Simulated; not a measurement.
# SrTiO3, PBE: a self-consistent calculation at fixed positions

Program: an electronic-structure code (development build), plane waves with its own PAW datasets. The cell is strained, with displaced atoms. It was generated, and needn't be a real material.

## Input

Lengths are in Å, energies in eV and positions fractional. Keys for the starting density, mixing and convergence are left out.

```yaml
crystal:
  lattice:
    - [3.920772, -0.020476, -0.037287]
    - [-0.020476, 3.988519, -0.002357]
    - [-0.037287, -0.002357, 3.909968]
  atoms:
    - { symbol: Sr, position: [0.952535, 0.046375, 0.003769] }
    - { symbol: Ti, position: [0.4842, 0.496726, 0.428759] }
    - { symbol: O, position: [0.043119, 0.534266, 0.464907] }
    - { symbol: O, position: [0.505423, 0.064046, 0.489022] }
    - { symbol: O, position: [0.514476, 0.5157, 0.944419] }
kpoints:
  mp_grid: { grid: [5, 5, 5], shift: [0.0, 0.0, 0.0] }
magnetization:
  spin_polarized: false
scf:
  occupations: { method: fermi_dirac }
  lower_state_search: "off"
hamiltonian:
  pseudopotentials: { kind: paw }
  xc: pbe
basis:
  ecutwfc: 420
```

## Result

- Free energy: -7753.8058 eV per cell, -1550.7612 eV per atom (its zero depends on the PAW datasets)
- Energy extrapolated to zero smearing: -7753.8058 eV per cell
- Valence electrons: 40
- k-points at the start of the run: 63
- Spin: not polarised

Electrons near each atom are the smooth valence density's integral over a sphere (radii in Å: Sr 1.40, Ti 1.40, O 0.95). The spheres may overlap, only waves up to 11 Å⁻¹ are summed, and the values aren't ionic charges.

| Atom | Electrons |
|---|---|
| Sr 1 | 8.08 |
| Ti 2 | 12.62 |
| O 3 | 5.77 |
| O 4 | 5.77 |
| O 5 | 5.74 |

Long-wave Fourier components of the smooth valence density, as its integral over the cell times exp(-iG·r), in electrons:

| h k l | d, Å | Re | Im |
|---|---|---|---|
| 0 1 0 | 3.988 | -8.26 | -2.39 |
| 1 0 0 | 3.920 | -8.07 | 0.19 |
| 0 0 1 | 3.909 | -6.96 | -3.58 |
| 1 -1 0 | 2.810 | 6.31 | 1.63 |
| 1 0 -1 | 2.795 | 7.00 | 2.50 |
| 0 1 -1 | 2.794 | 6.45 | -1.91 |
| 0 1 1 | 2.790 | 6.12 | 2.17 |
| 1 1 0 | 2.781 | 7.50 | 3.93 |
| 1 0 1 | 2.742 | 5.57 | 3.93 |
| 1 -1 -1 | 2.296 | 7.64 | 2.71 |
| 1 1 -1 | 2.282 | 6.69 | -4.06 |
| 1 -1 1 | 2.268 | 7.86 | 2.17 |
| 1 1 1 | 2.251 | 8.54 | -4.74 |
| 0 2 0 | 1.994 | 14.5 | -5.13 |

This state isn't known to be the ground state.
